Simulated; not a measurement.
# P4K8Be2, r2SCAN: a self-consistent calculation at fixed positions

Program: an electronic-structure code (development build), plane waves with its own PAW datasets. The cell is a slab in vacuum. It was generated, and needn't be a real material.

## Input

Lengths are in Å, energies in eV and positions fractional. Keys for the starting density, mixing and convergence are left out.

```yaml
crystal:
  lattice:
    - [5.548999, 0.0, 0.0]
    - [-0.207223, -9.202183, 0.0]
    - [0.0, 0.0, 25.04651547]
  atoms:
    - { symbol: P, position: [0.75874, 0.853291, 0.42724832] }
    - { symbol: P, position: [0.296826, 0.046713, 0.62099835] }
    - { symbol: P, position: [0.796564, 0.289153, 0.37085597] }
    - { symbol: P, position: [0.277495, 0.477878, 0.55963535] }
    - { symbol: K, position: [0.256025, 0.920366, 0.35715477] }
    - { symbol: K, position: [0.742472, 0.088298, 0.54338957] }
    - { symbol: K, position: [0.242121, 0.257105, 0.45205982] }
    - { symbol: K, position: [0.778273, 0.434441, 0.6250765] }
    - { symbol: K, position: [0.777671, 0.537161, 0.48396044] }
    - { symbol: K, position: [0.3049, 0.730962, 0.66063144] }
    - { symbol: K, position: [0.693067, 0.611538, 0.33936857] }
    - { symbol: K, position: [0.324664, 0.811797, 0.50923453] }
    - { symbol: Be, position: [0.748458, 0.065255, 0.38409612] }
    - { symbol: Be, position: [0.269827, 0.274946, 0.5986623] }
kpoints:
  mp_grid: { grid: [3, 2, 1], shift: [0.5, 0.5, 0.0] }
magnetization:
  spin_polarized: false
scf:
  occupations: { method: fermi_dirac, width: 0.1447 }
  lower_state_search: "off"
hamiltonian:
  pseudopotentials: { kind: paw }
  xc: r2scan
efield:
  axis: 3
  dipole_correction: true
basis:
  ecutwfc: 500
```

## Result

- Free energy: -15566.1363 eV per cell, -1111.8669 eV per atom (its zero depends on the PAW datasets)
- Energy extrapolated to zero smearing: -15566.0796 eV per cell
- Valence electrons: 96
- k-points at the start of the run: 3
- Spin: not polarised

Electrons near each atom are the smooth valence density's integral over a sphere (radii in Å: P 1.39, K 1.40, Be 1.31). The spheres may overlap, only waves up to 11 Å⁻¹ are summed, and the values aren't ionic charges.

| Atom | Electrons |
|---|---|
| P 1 | 4.35 |
| P 2 | 4.27 |
| P 3 | 4.30 |
| P 4 | 4.41 |
| K 5 | 7.83 |
| K 6 | 7.83 |
| K 7 | 7.83 |
| K 8 | 7.84 |
| K 9 | 7.83 |
| K 10 | 7.82 |
| K 11 | 7.83 |
| K 12 | 7.84 |
| Be 13 | 1.74 |
| Be 14 | 1.78 |

Long-wave Fourier components of the smooth valence density, as its integral over the cell times exp(-iG·r), in electrons:

| h k l | d, Å | Re | Im |
|---|---|---|---|
| 0 0 1 | 25.047 | -75.3 | -2.01 |
| 0 0 2 | 12.523 | 29.5 | 1.58 |
| 0 1 0 | 9.202 | -2.61 | 5.19 |
| 0 1 1 | 8.638 | 2.75 | -4.75 |
| 0 1 -1 | 8.638 | -0.02 | 2.09 |
| 0 0 3 | 8.349 | 8.05 | 1.09 |
| 0 1 2 | 7.415 | -1.73 | -0.43 |
| 0 1 -2 | 7.415 | 3.52 | -10.8 |
| 0 0 4 | 6.262 | -15.6 | -3.26 |
| 0 1 3 | 6.183 | 1.42 | 3.09 |
| 0 1 -3 | 6.183 | -4.24 | 10.3 |
| 1 0 0 | 5.548 | -6.60 | 0.61 |
| 1 0 1 | 5.416 | 12.8 | -2.30 |
| 1 0 -1 | 5.416 | -3.80 | 0.55 |

This state isn't known to be the ground state.
